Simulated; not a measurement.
# IrCe2In8, a composed functional: a self-consistent calculation at fixed positions

Program: an electronic-structure code (development build), plane waves with its own PAW datasets. The cell is a slab in vacuum. It was generated, and needn't be a real material.

## Input

Lengths are in Å, energies in eV and positions fractional. Keys for the starting density, mixing and convergence are left out.

```yaml
crystal:
  lattice:
    - [4.708185, 0.0, 0.0]
    - [-0.021498, 4.722979, 0.0]
    - [0.0, 0.0, 20.722648]
  atoms:
    - { symbol: Ir, position: [0.00121, 0.996861, 0.239665] }
    - { symbol: Ce, position: [0.979076, 0.993053, 0.419815] }
    - { symbol: Ce, position: [0.985553, 0.999017, 0.05662] }
    - { symbol: In, position: [0.486056, 0.997781, 0.536428] }
    - { symbol: In, position: [0.992195, 0.494505, 0.535328] }
    - { symbol: In, position: [0.031819, 0.506646, 0.310138] }
    - { symbol: In, position: [0.51868, 0.976504, 0.307511] }
    - { symbol: In, position: [0.989046, 0.489034, 0.170837] }
    - { symbol: In, position: [0.479658, 0.97837, 0.165196] }
    - { symbol: In, position: [0.497171, 0.491761, 0.419488] }
    - { symbol: In, position: [0.503405, 0.502661, 0.055548] }
kpoints:
  mp_grid: { grid: [4, 4, 1], shift: [0.5, 0.0, 0.0] }
magnetization:
  spin_polarized: false
scf:
  occupations: { method: gaussian, width: 0.0183 }
  lower_state_search: "off"
hamiltonian:
  pseudopotentials: { kind: paw }
  xc: { exchange: { slater: 0.86, pbe: 0.14 }, correlation: pbe }
basis:
  ecutwfc: 420
```

## Result

- Free energy: -67788.3717 eV per cell, -6162.5792 eV per atom (its zero depends on the PAW datasets)
- Energy extrapolated to zero smearing: -67788.3700 eV per cell
- Valence electrons: 145
- k-points at the start of the run: 8
- Spin: not polarised

Electrons near each atom are the smooth valence density's integral over a sphere (radii in Å: Ir 1.40, Ce 1.40, In 1.40). The spheres may overlap, only waves up to 11 Å⁻¹ are summed, and the values aren't ionic charges.

| Atom | Electrons |
|---|---|
| Ir 1 | 15.94 |
| Ce 2 | 9.30 |
| Ce 3 | 9.26 |
| In 4 | 11.32 |
| In 5 | 11.33 |
| In 6 | 11.53 |
| In 7 | 11.54 |
| In 8 | 11.51 |
| In 9 | 11.51 |
| In 10 | 11.45 |
| In 11 | 11.45 |

Long-wave Fourier components of the smooth valence density, as its integral over the cell times exp(-iG·r), in electrons:

| h k l | d, Å | Re | Im |
|---|---|---|---|
| 0 0 1 | 20.723 | -19.0 | -77.6 |
| 0 0 2 | 10.361 | 5.23 | -12.8 |
| 0 0 3 | 6.907 | -14.1 | 0.30 |
| 0 0 4 | 5.181 | 13.4 | -17.1 |
| 0 1 0 | 4.723 | 8.64 | 2.68 |
| 1 0 0 | 4.708 | 8.64 | -0.12 |
| 0 1 1 | 4.605 | 3.56 | -11.0 |
| 0 1 -1 | 4.605 | -1.66 | 11.5 |
| 1 0 1 | 4.591 | -0.43 | -11.1 |
| 1 0 -1 | 4.591 | 0.61 | 12.1 |
| 0 1 2 | 4.298 | -16.4 | -5.05 |
| 0 1 -2 | 4.298 | -15.6 | 1.07 |
| 1 0 2 | 4.286 | -16.9 | -0.23 |
| 1 0 -2 | 4.286 | -16.4 | 3.45 |

This state isn't known to be the ground state.
